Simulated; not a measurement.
# O6Cl2Ni2Y4, r2SCAN: a self-consistent calculation at fixed positions

Program: an electronic-structure code (development build), plane waves with its own PAW datasets. The cell is a known structure type with other elements put in, at an estimated volume. It was generated, and needn't be a real material.

## Input

Lengths are in Å, energies in eV and positions fractional. Keys for the starting density, mixing and convergence are left out.

```yaml
crystal:
  lattice:
    - [3.806815, 0.0, 0.0]
    - [0.0, 3.806815, 0.0]
    - [0.0, 0.0, 13.938345]
  atoms:
    - { symbol: O, position: [0.25, 0.75, 0.2285] }
    - { symbol: O, position: [0.75, 0.25, 0.2285] }
    - { symbol: O, position: [0.75, 0.25, 0.7715] }
    - { symbol: O, position: [0.25, 0.75, 0.7715] }
    - { symbol: Cl, position: [0.25, 0.25, 0.42383] }
    - { symbol: Cl, position: [0.75, 0.75, 0.57617] }
    - { symbol: Ni, position: [0.25, 0.25, 0.20508] }
    - { symbol: Ni, position: [0.75, 0.75, 0.79492] }
    - { symbol: "Y", position: [0.75, 0.75, 0.09766] }
    - { symbol: "Y", position: [0.25, 0.25, 0.90234] }
    - { symbol: O, position: [0.25, 0.25, 0.0752] }
    - { symbol: O, position: [0.75, 0.75, 0.9248] }
    - { symbol: "Y", position: [0.75, 0.75, 0.34375] }
    - { symbol: "Y", position: [0.25, 0.25, 0.65625] }
kpoints:
  mp_grid: { grid: [5, 5, 2], shift: [0.0, 0.0, 0.0] }
magnetization:
  spin_polarized: false
scf:
  occupations: { method: fermi_dirac }
  lower_state_search: "off"
hamiltonian:
  pseudopotentials: { kind: paw }
  xc: r2scan
basis:
  ecutwfc: 500
```

## Result

- Free energy: -32724.6971 eV per cell, -2337.4784 eV per atom (its zero depends on the PAW datasets)
- Energy extrapolated to zero smearing: -32724.5938 eV per cell
- Valence electrons: 130
- k-points at the start of the run: 12
- Spin: not polarised

Electrons near each atom are the smooth valence density's integral over a sphere (radii in Å: O 0.95, Cl 1.28, Ni 1.38, Y 1.40). The spheres may overlap, only waves up to 11 Å⁻¹ are summed, and the values aren't ionic charges.

| Atom | Electrons |
|---|---|
| O 1 | 5.73 |
| O 2 | 5.73 |
| O 3 | 5.73 |
| O 4 | 5.73 |
| Cl 5 | 6.30 |
| Cl 6 | 6.30 |
| Ni 7 | 18.82 |
| Ni 8 | 18.82 |
| Y 9 | 8.70 |
| Y 10 | 8.70 |
| O 11 | 5.70 |
| O 12 | 5.70 |
| Y 13 | 8.76 |
| Y 14 | 8.76 |

Long-wave Fourier components of the smooth valence density, as its integral over the cell times exp(-iG·r), in electrons:

| h k l | d, Å | Re | Im |
|---|---|---|---|
| 0 0 1 | 13.938 | 17.2 | 0.00 |
| 0 0 2 | 6.969 | -37.9 | 0.00 |
| 0 0 3 | 4.646 | -21.0 | 0.00 |
| 0 1 1 | 3.672 | -19.2 | 0.00 |
| 0 1 -1 | 3.672 | 19.2 | 0.00 |
| 1 0 1 | 3.672 | -19.2 | 0.00 |
| 1 0 -1 | 3.672 | 19.2 | 0.00 |
| 0 0 4 | 3.485 | 5.61 | 0.00 |
| 0 1 2 | 3.341 | -16.2 | 0.00 |
| 0 1 -2 | 3.341 | 16.2 | 0.00 |
| 1 0 2 | 3.341 | -16.2 | 0.00 |
| 1 0 -2 | 3.341 | 16.2 | 0.00 |
| 0 1 3 | 2.945 | 14.0 | 0.00 |
| 0 1 -3 | 2.945 | -14.0 | 0.00 |

This state isn't known to be the ground state.
